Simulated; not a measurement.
# C2, B3LYP: a self-consistent calculation at fixed positions

Program: an electronic-structure code (development build), plane waves with its own PAW datasets. The cell is a known structure type with other elements put in, at an estimated volume. It was generated, and needn't be a real material.

## Input

Lengths are in Å, energies in eV and positions fractional. Keys for the starting density, mixing and convergence are left out.

```yaml
crystal:
  lattice:
    - [0.0, 2.06565, 2.06565]
    - [2.06565, 0.0, 2.06565]
    - [2.06565, 2.06565, 0.0]
  atoms:
    - { symbol: C, position: [0.0, 0.0, 0.0] }
    - { symbol: C, position: [0.25, 0.25, 0.25] }
kpoints:
  mp_grid: { grid: [5, 5, 5], shift: [0, 0, 0] }
magnetization:
  spin_polarized: false
scf:
  occupations: { method: fermi_dirac }
hamiltonian:
  pseudopotentials: { kind: paw }
  xc: b3lyp
basis:
  ecutwfc: 420
```

## Result

The hybrid ran on the mesh above. Its free energy and density were then corrected to a 7×7×7 mesh, by adding the change that a BLYP run showed between the two meshes.

- Free energy: -501.4892 eV per cell, -250.7446 eV per atom (its zero depends on the PAW datasets)
- Valence electrons: 8
- k-points at the start of the run: 10
- Spin: not polarised

Electrons near each atom are the smooth valence density's integral over a sphere (radii in Å: C 1.06). The spheres may overlap, only waves up to 11 Å⁻¹ are summed, and the values aren't ionic charges.

| Atom | Electrons |
|---|---|
| C 1 | 3.69 |
| C 2 | 3.69 |

Long-wave Fourier components of the smooth valence density, as its integral over the cell times exp(-iG·r), in electrons:

| h k l | d, Å | Re | Im |
|---|---|---|---|
| 0 0 1 | 2.385 | 1.66 | -1.66 |
| 0 1 0 | 2.385 | 1.66 | -1.66 |
| 1 0 0 | 2.385 | 1.66 | -1.66 |
| 1 1 1 | 2.385 | 1.66 | 1.66 |
| 0 1 -1 | 1.461 | 0.74 | 0.00 |
| 1 0 -1 | 1.461 | 0.74 | 0.00 |
| 1 1 2 | 1.461 | 0.74 | 0.00 |
| 1 2 1 | 1.461 | 0.74 | 0.00 |
| 1 -1 0 | 1.461 | 0.74 | 0.00 |
| 2 1 1 | 1.461 | 0.74 | 0.00 |
| 0 1 2 | 1.246 | 0.09 | 0.09 |
| 0 2 1 | 1.246 | 0.09 | 0.09 |
| 1 0 2 | 1.246 | 0.09 | 0.09 |
| 1 1 -1 | 1.246 | 0.09 | -0.09 |

This state isn't known to be the ground state.
